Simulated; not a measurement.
# La2Ni2O2Sn2, PBE: a self-consistent calculation at fixed positions

Program: an electronic-structure code (development build), plane waves with its own PAW datasets. The cell is a known structure type with other elements put in, then strained and with its atoms displaced. It was generated, and needn't be a real material.

## Input

Lengths are in Å, energies in eV and positions fractional. Keys for the starting density, mixing and convergence are left out.

```yaml
crystal:
  lattice:
    - [4.298415, 0.0158, -0.029257]
    - [0.0158, 4.343069, 0.019337]
    - [-0.058571, 0.038712, 8.490496]
  atoms:
    - { symbol: La, position: [0.258967, 0.257156, 0.163752] }
    - { symbol: La, position: [0.751707, 0.785018, 0.854206] }
    - { symbol: Ni, position: [0.780352, 0.290359, 0.498908] }
    - { symbol: Ni, position: [0.261631, 0.752851, 0.492897] }
    - { symbol: O, position: [0.760829, 0.248809, 0.003948] }
    - { symbol: O, position: [0.273821, 0.771191, 0.996048] }
    - { symbol: Sn, position: [0.221072, 0.222312, 0.622286] }
    - { symbol: Sn, position: [0.743133, 0.740374, 0.371028] }
kpoints:
  mp_grid: { grid: [4, 4, 2], shift: [0.0, 0.5, 0.0] }
magnetization:
  spin_polarized: false
scf:
  occupations: { method: fermi_dirac }
  lower_state_search: "off"
hamiltonian:
  pseudopotentials: { kind: paw }
  xc: pbe
basis:
  ecutwfc: 420
```

## Result

- Free energy: -37369.3309 eV per cell, -4671.1664 eV per atom (its zero depends on the PAW datasets)
- Energy extrapolated to zero smearing: -37369.2876 eV per cell
- Valence electrons: 98
- k-points at the start of the run: 16
- Spin: not polarised

Electrons near each atom are the smooth valence density's integral over a sphere (radii in Å: La 1.40, Ni 1.38, O 0.95, Sn 1.40). The spheres may overlap, only waves up to 11 Å⁻¹ are summed, and the values aren't ionic charges.

| Atom | Electrons |
|---|---|
| La 1 | 8.12 |
| La 2 | 8.18 |
| Ni 3 | 18.10 |
| Ni 4 | 17.97 |
| O 5 | 5.60 |
| O 6 | 5.60 |
| Sn 7 | 12.67 |
| Sn 8 | 12.67 |

Long-wave Fourier components of the smooth valence density, as its integral over the cell times exp(-iG·r), in electrons:

| h k l | d, Å | Re | Im |
|---|---|---|---|
| 0 0 1 | 8.490 | -30.5 | -1.88 |
| 0 1 0 | 4.343 | -0.58 | 0.46 |
| 1 0 0 | 4.298 | 2.54 | 0.00 |
| 0 0 2 | 4.245 | 36.9 | 2.14 |
| 0 1 1 | 3.881 | 8.95 | 3.02 |
| 1 0 -1 | 3.856 | -7.44 | -0.89 |
| 0 1 -1 | 3.852 | -0.81 | -2.71 |
| 1 0 1 | 3.813 | 0.86 | 2.83 |
| 1 1 0 | 3.066 | 11.0 | -11.2 |
| 0 1 2 | 3.050 | -28.1 | -0.36 |
| 1 -1 0 | 3.044 | -12.0 | 1.05 |
| 1 0 -2 | 3.041 | 23.8 | 1.74 |
| 0 1 -2 | 3.022 | 22.5 | 1.42 |
| 1 0 2 | 3.000 | -20.7 | -1.65 |

This state isn't known to be the ground state.
